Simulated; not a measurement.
# Cu2P2Cr2, PBE with spin-orbit coupling: a self-consistent calculation at fixed positions

Program: an electronic-structure code (development build), plane waves with its own PAW datasets. The cell is a known structure type with other elements put in, at an estimated volume. It was generated, and needn't be a real material.

## Input

Lengths are in Å, energies in eV and positions fractional. Keys for the starting density, mixing and convergence are left out.

```yaml
crystal:
  lattice:
    - [3.81789994, 0.0, 0.0]
    - [0.0, 3.81789994, 0.0]
    - [0.0, 0.0, 6.01263833]
  atoms:
    - { symbol: Cu, position: [0.0, 0.0, 0.0], spin: 1, spin_axis: [0.0, 0.0, 1.0] }
    - { symbol: Cu, position: [0.5, 0.5, 0.0], spin: -1, spin_axis: [0.0, 0.0, 1.0] }
    - { symbol: P, position: [0.5, 0.0, 0.665] }
    - { symbol: P, position: [0.0, 0.5, 0.335] }
    - { symbol: Cr, position: [0.5, 0.0, 0.25], spin: 3, spin_axis: [0.0, 0.0, 1.0] }
    - { symbol: Cr, position: [0.0, 0.5, 0.75], spin: -3, spin_axis: [0.0, 0.0, 1.0] }
kpoints:
  mp_grid: { grid: [5, 5, 3], shift: [0.0, 0.0, 0.0] }
magnetization:
  noncollinear: true
  spin_orbit: true
scf:
  occupations: { method: fermi_dirac }
hamiltonian:
  pseudopotentials: { kind: paw_fr }
  xc: pbe
basis:
  ecutwfc: 420
```

## Result

- Free energy: -21515.9490 eV per cell, -3585.9915 eV per atom (its zero depends on the PAW datasets)
- Energy extrapolated to zero smearing: -21515.8841 eV per cell
- Valence electrons: 76
- k-points at the start of the run: 22
- Spin: spinor wavefunctions
- Total spin moment of the cell: about (0.0, 0.0, 0.0) μB

Electrons near each atom are the smooth valence density's integral over a sphere (radii in Å: Cu 1.40, P 1.39, Cr 1.40). The spheres may overlap, only waves up to 11 Å⁻¹ are summed, and the values aren't ionic charges. The spin moments are the program's own, under a smooth weight round each atom that overlaps its neighbours', so an atom can show some of a neighbour's spin and they needn't add up to the total.

| Atom | Electrons | Spin moment (x, y, z), μB |
|---|---|---|
| Cu 1 | 18.87 | 0.00, 0.00, 0.00 |
| Cu 2 | 18.87 | 0.00, 0.00, 0.00 |
| P 3 | 4.36 | 0.00, 0.00, 0.03 |
| P 4 | 4.36 | 0.00, 0.00, -0.03 |
| Cr 5 | 13.33 | 0.00, 0.00, 2.75 |
| Cr 6 | 13.33 | 0.00, 0.00, -2.75 |

Long-wave Fourier components of the smooth valence density, as its integral over the cell times exp(-iG·r), in electrons:

| h k l | d, Å | Re | Im |
|---|---|---|---|
| 0 0 1 | 6.013 | 31.3 | 0.00 |
| 0 1 1 | 3.223 | 0.00 | -16.1 |
| 0 1 -1 | 3.223 | 0.00 | 16.1 |
| 1 0 1 | 3.223 | 0.00 | 16.1 |
| 1 0 -1 | 3.223 | 0.00 | -16.1 |
| 0 0 2 | 3.006 | 8.68 | 0.00 |
| 1 1 0 | 2.700 | 7.58 | 0.00 |
| 1 -1 0 | 2.700 | 7.58 | 0.00 |
| 1 1 1 | 2.463 | 27.2 | 0.00 |
| 1 1 -1 | 2.463 | 27.2 | 0.00 |
| 1 -1 1 | 2.463 | 27.2 | 0.00 |
| 1 -1 -1 | 2.463 | 27.2 | 0.00 |
| 0 1 2 | 2.362 | 0.00 | -1.49 |
| 0 1 -2 | 2.362 | 0.00 | 1.49 |

This state isn't known to be the ground state.
